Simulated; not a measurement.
# Ge2S4, HSE06: a self-consistent calculation at fixed positions

Program: an electronic-structure code (development build), plane waves with its own PAW datasets. The cell is a known structure type with other elements put in, at an estimated volume. It was generated, and needn't be a real material.

## Input

Lengths are in Å, energies in eV and positions fractional. Keys for the starting density, mixing and convergence are left out.

```yaml
crystal:
  lattice:
    - [0.0, 5.250905, 0.0]
    - [5.250905, 0.0, 0.0]
    - [2.625452, 2.625452, -4.73738]
  atoms:
    - { symbol: Ge, position: [0.5, 0.5, 0.0] }
    - { symbol: S, position: [0.3882, 0.8944, 0.7436] }
    - { symbol: S, position: [0.1056, 0.1318, 0.2564] }
    - { symbol: S, position: [0.8682, 0.362, 0.7436] }
    - { symbol: S, position: [0.638, 0.6118, 0.2564] }
    - { symbol: Ge, position: [0.25, 0.75, 0.5] }
kpoints:
  mp_grid: { grid: [2, 2, 2], shift: [0, 0, 0] }
magnetization:
  spin_polarized: false
scf:
  occupations: { method: fermi_dirac }
hamiltonian:
  pseudopotentials: { kind: paw }
  xc: hse06
basis:
  ecutwfc: 420
```

## Result

The hybrid ran on the mesh above. Its free energy and density were then corrected to a 4×4×4 mesh, by adding the change that a PBE run showed between the two meshes.

- Free energy: -12203.7642 eV per cell, -2033.9607 eV per atom (its zero depends on the PAW datasets)
- Valence electrons: 52
- k-points at the start of the run: 4
- Spin: not polarised

Electrons near each atom are the smooth valence density's integral over a sphere (radii in Å: Ge 1.40, S 1.32). The spheres may overlap, only waves up to 11 Å⁻¹ are summed, and the values aren't ionic charges.

| Atom | Electrons |
|---|---|
| Ge 1 | 13.28 |
| S 2 | 5.34 |
| S 3 | 5.34 |
| S 4 | 5.34 |
| S 5 | 5.34 |
| Ge 6 | 13.17 |

Long-wave Fourier components of the smooth valence density, as its integral over the cell times exp(-iG·r), in electrons:

| h k l | d, Å | Re | Im |
|---|---|---|---|
| 0 0 1 | 4.737 | -0.67 | 0.00 |
| 0 1 0 | 4.593 | -11.2 | 10.4 |
| 0 1 1 | 4.593 | -11.2 | -10.4 |
| 1 0 0 | 4.593 | -11.2 | -10.4 |
| 1 0 1 | 4.593 | -11.2 | 10.4 |
| 1 1 1 | 3.713 | -0.04 | 0.00 |
| 1 -1 0 | 3.713 | -0.04 | 0.00 |
| 1 1 0 | 2.922 | 18.9 | -9.98 |
| 1 1 2 | 2.922 | 18.9 | 9.98 |
| 1 -1 1 | 2.922 | 18.9 | -9.98 |
| 1 -1 -1 | 2.922 | 18.9 | 9.98 |
| 0 1 2 | 2.706 | -8.95 | 9.30 |
| 0 1 -1 | 2.706 | -8.95 | -9.30 |
| 1 0 2 | 2.706 | -8.95 | -9.30 |

This state isn't known to be the ground state.
